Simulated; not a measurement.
# GeF3, r2SCAN: a self-consistent calculation at fixed positions

Program: an electronic-structure code (development build), plane waves with its own PAW datasets. The system is an isolated atom, molecule or cluster in a periodic box.

## Input

Lengths are in Å, energies in eV and positions fractional. Keys for the starting density, mixing and convergence are left out.

```yaml
crystal:
  lattice:
    - [9.974473, 0.0, 0.0]
    - [0.0, 10.081467, 0.0]
    - [0.0, 0.0, 9.371452]
  atoms:
    - { symbol: Ge, position: [0.511266729, 0.465802645, 0.521091542] }
    - { symbol: F, position: [0.589744829, 0.615235854, 0.586084742] }
    - { symbol: F, position: [0.611108598, 0.384764146, 0.418699069] }
    - { symbol: F, position: [0.388891402, 0.534557323, 0.413915258] }
kpoints:
  mp_grid: { grid: [1, 1, 1], shift: [0.0, 0.0, 0.0] }
magnetization:
  spin_polarized: true
scf:
  occupations: { method: fermi_dirac, width: 0.0157 }
hamiltonian:
  pseudopotentials: { kind: paw }
  xc: r2scan
basis:
  ecutwfc: 500
```

## Result

- Free energy: -6731.0347 eV per cell, -1682.7587 eV per atom (its zero depends on the PAW datasets)
- Energy extrapolated to zero smearing: -6731.0347 eV per cell
- Valence electrons: 35
- k-points at the start of the run: 1
- Spin: collinear
- Total spin moment of the cell: about 1.0 μB

Electrons near each atom are the smooth valence density's integral over a sphere (radii in Å: Ge 1.40, F 0.96). The spheres may overlap, only waves up to 11 Å⁻¹ are summed, and the values aren't ionic charges. The spin moments are the program's own, from other spheres that don't overlap.

| Atom | Electrons | Spin moment, μB |
|---|---|---|
| Ge 1 | 14.73 | 0.07 |
| F 2 | 6.70 | 0.12 |
| F 3 | 6.85 | 0.09 |
| F 4 | 6.75 | 0.10 |

Long-wave Fourier components of the smooth valence density, as its integral over the cell times exp(-iG·r), in electrons:

| h k l | d, Å | Re | Im |
|---|---|---|---|
| 0 1 0 | 10.082 | -29.9 | -1.16 |
| 1 0 0 | 9.975 | -29.5 | 4.64 |
| 0 0 1 | 9.371 | -30.7 | -1.70 |
| 1 1 0 | 7.090 | 27.0 | -1.46 |
| 1 -1 0 | 7.090 | 23.8 | -3.66 |
| 0 1 1 | 6.864 | 23.0 | 3.04 |
| 0 1 -1 | 6.864 | 29.9 | -0.32 |
| 1 0 1 | 6.830 | 24.0 | -3.42 |
| 1 0 -1 | 6.830 | 28.2 | -4.64 |
| 1 1 1 | 5.654 | -19.3 | -2.77 |
| 1 1 -1 | 5.654 | -28.8 | 4.76 |
| 1 -1 1 | 5.654 | -21.8 | 5.95 |
| 1 -1 -1 | 5.654 | -20.7 | 1.18 |
| 0 2 0 | 5.041 | 18.0 | 2.03 |

This state isn't known to be the ground state.
